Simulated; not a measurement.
# Sn3Mn9O3Mg4C4Ni12, r2SCAN: a self-consistent calculation at fixed positions

Program: an electronic-structure code (development build), plane waves with its own PAW datasets. The cell is a stack of two films. It was generated, and needn't be a real material.

## Input

Lengths are in Å, energies in eV and positions fractional. Keys for the starting density, mixing and convergence are left out.

```yaml
crystal:
  lattice:
    - [4.09459, -0.099188, 0.039764]
    - [0.099188, -4.004769, 0.061176]
    - [0.281503, -0.433087, 28.67135]
  atoms:
    - { symbol: Sn, position: [0.949159, 0.723123, 0.117677] }
    - { symbol: Sn, position: [0.936158, 0.720153, 0.27025] }
    - { symbol: Sn, position: [0.934385, 0.723005, 0.423763] }
    - { symbol: Mn, position: [0.945297, 0.232484, 0.037354] }
    - { symbol: Mn, position: [0.93755, 0.219009, 0.192109] }
    - { symbol: Mn, position: [0.931079, 0.218033, 0.345988] }
    - { symbol: Mn, position: [0.431719, 0.71456, 0.037541] }
    - { symbol: Mn, position: [0.434575, 0.731913, 0.19177] }
    - { symbol: Mn, position: [0.43729, 0.731564, 0.345252] }
    - { symbol: Mn, position: [0.438793, 0.227851, 0.115429] }
    - { symbol: Mn, position: [0.43509, 0.236762, 0.269916] }
    - { symbol: Mn, position: [0.441262, 0.225241, 0.424129] }
    - { symbol: O, position: [0.431422, 0.225554, 0.038694] }
    - { symbol: O, position: [0.440206, 0.225283, 0.193592] }
    - { symbol: O, position: [0.443009, 0.228526, 0.346353] }
    - { symbol: Mg, position: [0.298683, 0.277414, 0.49916] }
    - { symbol: Mg, position: [0.299963, 0.274314, 0.627474] }
    - { symbol: Mg, position: [0.292854, 0.27953, 0.756473] }
    - { symbol: Mg, position: [0.301283, 0.286336, 0.886484] }
    - { symbol: C, position: [0.797138, 0.772104, 0.562622] }
    - { symbol: C, position: [0.801169, 0.775563, 0.692259] }
    - { symbol: C, position: [0.795676, 0.779901, 0.822679] }
    - { symbol: C, position: [0.794919, 0.79029, 0.95059] }
    - { symbol: Ni, position: [0.802383, 0.275361, 0.561586] }
    - { symbol: Ni, position: [0.810151, 0.274422, 0.692493] }
    - { symbol: Ni, position: [0.799815, 0.278984, 0.820497] }
    - { symbol: Ni, position: [0.806124, 0.268499, 0.951391] }
    - { symbol: Ni, position: [0.296914, 0.782659, 0.562194] }
    - { symbol: Ni, position: [0.312815, 0.775184, 0.691908] }
    - { symbol: Ni, position: [0.299424, 0.781754, 0.821017] }
    - { symbol: Ni, position: [0.308415, 0.785178, 0.950918] }
    - { symbol: Ni, position: [0.798223, 0.790704, 0.497505] }
    - { symbol: Ni, position: [0.804525, 0.77777, 0.626656] }
    - { symbol: Ni, position: [0.802026, 0.773025, 0.75665] }
    - { symbol: Ni, position: [0.80155, 0.785907, 0.886101] }
kpoints:
  mp_grid: { grid: [5, 5, 1], shift: [0.5, 0.0, 0.5] }
magnetization:
  spin_polarized: false
scf:
  occupations: { method: fermi_dirac, width: 0.1407 }
  lower_state_search: "off"
hamiltonian:
  pseudopotentials: { kind: paw }
  xc: r2scan
basis:
  ecutwfc: 500
```

## Result

- Free energy: -133794.4703 eV per cell, -3822.6992 eV per atom (its zero depends on the PAW datasets)
- Energy extrapolated to zero smearing: -133792.9519 eV per cell
- Valence electrons: 467
- k-points at the start of the run: 13
- Spin: not polarised

Electrons near each atom are the smooth valence density's integral over a sphere (radii in Å: Sn 1.40, Mn 1.40, O 0.95, Mg 1.40, C 1.06, Ni 1.38). The spheres may overlap, only waves up to 11 Å⁻¹ are summed, and the values aren't ionic charges.

| Atom | Electrons |
|---|---|
| Sn 1 | 12.26 |
| Sn 2 | 12.28 |
| Sn 3 | 12.48 |
| Mn 4 | 14.39 |
| Mn 5 | 14.49 |
| Mn 6 | 14.48 |
| Mn 7 | 14.48 |
| Mn 8 | 14.57 |
| Mn 9 | 14.55 |
| Mn 10 | 14.29 |
| Mn 11 | 14.34 |
| Mn 12 | 14.36 |
| O 13 | 5.70 |
| O 14 | 5.73 |
| O 15 | 5.73 |
| Mg 16 | 9.23 |
| Mg 17 | 9.00 |
| Mg 18 | 9.04 |
| Mg 19 | 9.01 |
| C 20 | 3.99 |
| C 21 | 3.97 |
| C 22 | 3.98 |
| C 23 | 3.79 |
| Ni 24 | 17.83 |
| Ni 25 | 17.82 |
| Ni 26 | 17.82 |
| Ni 27 | 17.77 |
| Ni 28 | 17.76 |
| Ni 29 | 17.75 |
| Ni 30 | 17.73 |
| Ni 31 | 17.67 |
| Ni 32 | 18.08 |
| Ni 33 | 18.19 |
| Ni 34 | 18.18 |
| Ni 35 | 18.24 |

Long-wave Fourier components of the smooth valence density, as its integral over the cell times exp(-iG·r), in electrons:

| h k l | d, Å | Re | Im |
|---|---|---|---|
| 0 0 1 | 28.658 | -1.50 | 33.6 |
| 0 0 2 | 14.329 | -6.39 | -2.34 |
| 0 0 3 | 9.553 | -0.82 | 14.3 |
| 0 0 4 | 7.164 | -2.39 | -5.87 |
| 0 0 5 | 5.731 | 2.61 | 17.7 |
| 0 0 6 | 4.776 | 12.2 | -18.8 |
| 0 0 7 | 4.094 | -7.18 | 13.1 |
| 1 0 0 | 4.090 | -5.33 | 29.9 |
| 1 0 1 | 4.060 | -33.4 | 11.8 |
| 1 0 -1 | 4.039 | 23.7 | -30.5 |
| 0 1 0 | 4.000 | 13.1 | 18.7 |
| 0 1 1 | 3.978 | -39.4 | -6.47 |
| 1 0 2 | 3.953 | -1.91 | 0.71 |
| 0 1 -1 | 3.946 | 35.6 | -12.6 |

This state isn't known to be the ground state.
